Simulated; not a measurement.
# CoNbSn, a composed functional: a self-consistent calculation at fixed positions

Program: an electronic-structure code (development build), plane waves with its own PAW datasets. The cell is strained, with displaced atoms. It was generated, and needn't be a real material.

## Input

Lengths are in Å, energies in eV and positions fractional. Keys for the starting density, mixing and convergence are left out.

```yaml
crystal:
  lattice:
    - [0.006608, 3.027937, 3.028274]
    - [3.013575, 0.011368, 3.023514]
    - [3.023765, 3.033367, 0.001179]
  atoms:
    - { symbol: Co, position: [0.466356, 0.508503, 0.544453], spin: 3.0 }
    - { symbol: Nb, position: [0.26796, 0.260405, 0.189384], spin: 1.0 }
    - { symbol: Sn, position: [0.952855, 0.035388, 0.968183] }
kpoints:
  mp_grid: { grid: [5, 5, 5], shift: [0, 0, 0] }
magnetization:
  spin_polarized: true
scf:
  occupations: { method: gaussian, width: 0.1415 }
hamiltonian:
  pseudopotentials: { kind: paw }
  xc: { preset: r2scan0, exx: 0.205 }
basis:
  ecutwfc: 500
```

## Result

- Free energy: -15728.0251 eV per cell, -5242.6750 eV per atom (its zero depends on the PAW datasets)
- Energy extrapolated to zero smearing: -15728.0248 eV per cell
- Valence electrons: 44
- k-points at the start of the run: 63
- Spin: collinear
- Total spin moment of the cell: about 1.2 μB

Electrons near each atom are the smooth valence density's integral over a sphere (radii in Å: Co 1.39, Nb 1.40, Sn 1.40). The spheres may overlap, only waves up to 11 Å⁻¹ are summed, and the values aren't ionic charges. The spin moments are the program's own, from other spheres that don't overlap.

| Atom | Electrons | Spin moment, μB |
|---|---|---|
| Co 1 | 16.71 | 1.88 |
| Nb 2 | 11.76 | -0.38 |
| Sn 3 | 12.80 | 0.03 |

Long-wave Fourier components of the smooth valence density, as the integral over the cell of the density times exp(-iG·r), in electrons:

| h k l | d, Å | Re | Im |
|---|---|---|---|
| 1 1 1 | 3.497 | -6.08 | 11.9 |
| 0 0 1 | 3.495 | -0.92 | -1.70 |
| 1 0 0 | 3.486 | -5.29 | -7.91 |
| 0 1 0 | 3.479 | -4.96 | -9.13 |
| 1 1 0 | 3.025 | 13.9 | 3.87 |
| 1 0 1 | 3.025 | 13.2 | 1.24 |
| 0 1 1 | 3.015 | 13.6 | -6.52 |
| 1 1 2 | 2.142 | 17.9 | 0.95 |
| 2 1 1 | 2.141 | 19.0 | 4.34 |
| 0 1 -1 | 2.137 | 18.8 | -1.85 |
| 1 0 -1 | 2.137 | 18.2 | 3.39 |
| 1 2 1 | 2.134 | 19.9 | -0.89 |
| 1 -1 0 | 2.130 | 18.8 | 5.25 |
| 2 1 2 | 1.827 | -4.04 | 2.15 |

This state isn't known to be the ground state.
